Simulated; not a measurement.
# Lu4, r2SCAN: a self-consistent calculation at fixed positions

Program: an electronic-structure code (development build), plane waves with its own PAW datasets. The cell is strained, with displaced atoms. It was generated, and needn't be a real material.

## Input

Lengths are in Å, energies in eV and positions fractional. Keys for the starting density, mixing and convergence are left out.

```yaml
crystal:
  lattice:
    - [5.30211, 2.92717, 0.077742]
    - [-1.82947, 3.03473, -0.075572]
    - [0.121468, -0.068144, 5.604281]
  atoms:
    - { symbol: Lu, position: [0.132946, 0.521606, 0.338374] }
    - { symbol: Lu, position: [0.654581, 0.06216, 0.267762] }
    - { symbol: Lu, position: [0.296088, 0.023434, 0.742325] }
    - { symbol: Lu, position: [0.860158, 0.536312, 0.784899] }
kpoints:
  mp_grid: { grid: [3, 5, 3], shift: [0.0, 0.5, 0.0] }
magnetization:
  spin_polarized: false
scf:
  occupations: { method: fermi_dirac, width: 0.012 }
  lower_state_search: "off"
hamiltonian:
  pseudopotentials: { kind: paw }
  xc: r2scan
basis:
  ecutwfc: 500
```

## Result

- Free energy: -58973.7868 eV per cell, -14743.4467 eV per atom (its zero depends on the PAW datasets)
- Energy extrapolated to zero smearing: -58973.7856 eV per cell
- Valence electrons: 100
- k-points at the start of the run: 23
- Spin: not polarised

Electrons near each atom are the smooth valence density's integral over a sphere (radii in Å: Lu 1.40). The spheres may overlap, only waves up to 11 Å⁻¹ are summed, and the values aren't ionic charges.

| Atom | Electrons |
|---|---|
| Lu 1 | 22.94 |
| Lu 2 | 22.78 |
| Lu 3 | 22.90 |
| Lu 4 | 22.89 |

Long-wave Fourier components of the smooth valence density, as its integral over the cell times exp(-iG·r), in electrons:

| h k l | d, Å | Re | Im |
|---|---|---|---|
| 1 0 0 | 6.051 | 10.4 | -2.39 |
| 0 0 1 | 5.599 | -10.4 | 2.92 |
| 1 0 1 | 4.160 | 5.22 | 16.9 |
| 1 0 -1 | 4.061 | -10.7 | 3.69 |
| 0 1 0 | 3.539 | -1.07 | -3.05 |
| 1 -1 0 | 3.105 | -38.2 | -12.1 |
| 0 1 -1 | 3.050 | 8.59 | 1.19 |
| 2 0 0 | 3.025 | -25.6 | -6.85 |
| 1 1 0 | 3.006 | -34.1 | 5.00 |
| 0 1 1 | 2.936 | -2.99 | -0.30 |
| 0 0 2 | 2.800 | -54.5 | 23.6 |
| 1 -1 1 | 2.774 | 54.8 | 5.78 |
| 2 0 1 | 2.689 | -50.9 | 3.95 |
| 1 1 -1 | 2.675 | -47.7 | -1.92 |

This state isn't known to be the ground state.
